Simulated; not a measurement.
# RuCl, a composed functional: a self-consistent calculation at fixed positions

Program: an electronic-structure code (development build), plane waves with its own PAW datasets. The cell is a known structure type with other elements put in, at an estimated volume. It was generated, and needn't be a real material.

## Input

Lengths are in Å, energies in eV and positions fractional. Keys for the starting density, mixing and convergence are left out.

```yaml
crystal:
  lattice:
    - [3.453529, 0.0, 0.0]
    - [0.0, 3.453529, 0.0]
    - [0.0, 0.0, 3.453529]
  atoms:
    - { symbol: Ru, position: [0.0, 0.0, 0.0] }
    - { symbol: Cl, position: [0.5, 0.5, 0.5] }
kpoints:
  mp_grid: { grid: [5, 5, 5], shift: [0.5, 0.5, 0.5] }
magnetization:
  spin_polarized: false
scf:
  occupations: { method: fermi_dirac }
  lower_state_search: "off"
hamiltonian:
  pseudopotentials: { kind: paw }
  xc: { exchange: r2scan, correlation: pbesol }
basis:
  ecutwfc: 500
```

## Result

- Free energy: -6981.9691 eV per cell, -3490.9845 eV per atom (its zero depends on the PAW datasets)
- Energy extrapolated to zero smearing: -6981.8684 eV per cell
- Valence electrons: 23
- k-points at the start of the run: 10
- Spin: not polarised

Electrons near each atom are the smooth valence density's integral over a sphere (radii in Å: Ru 1.40, Cl 1.28). The spheres may overlap, only waves up to 11 Å⁻¹ are summed, and the values aren't ionic charges.

| Atom | Electrons |
|---|---|
| Ru 1 | 14.51 |
| Cl 2 | 6.13 |

Long-wave Fourier components of the smooth valence density, as its integral over the cell times exp(-iG·r), in electrons:

| h k l | d, Å | Re | Im |
|---|---|---|---|
| 0 0 1 | 3.454 | 6.66 | 0.00 |
| 0 1 0 | 3.454 | 6.66 | 0.00 |
| 1 0 0 | 3.454 | 6.66 | 0.00 |
| 0 1 1 | 2.442 | 10.2 | 0.00 |
| 0 1 -1 | 2.442 | 10.2 | 0.00 |
| 1 0 1 | 2.442 | 10.2 | 0.00 |
| 1 0 -1 | 2.442 | 10.2 | 0.00 |
| 1 1 0 | 2.442 | 10.2 | 0.00 |
| 1 -1 0 | 2.442 | 10.2 | 0.00 |
| 1 1 1 | 1.994 | 4.53 | 0.00 |
| 1 1 -1 | 1.994 | 4.53 | 0.00 |
| 1 -1 1 | 1.994 | 4.53 | 0.00 |
| 1 -1 -1 | 1.994 | 4.53 | 0.00 |
| 0 0 2 | 1.727 | 5.20 | 0.00 |

This state isn't known to be the ground state.
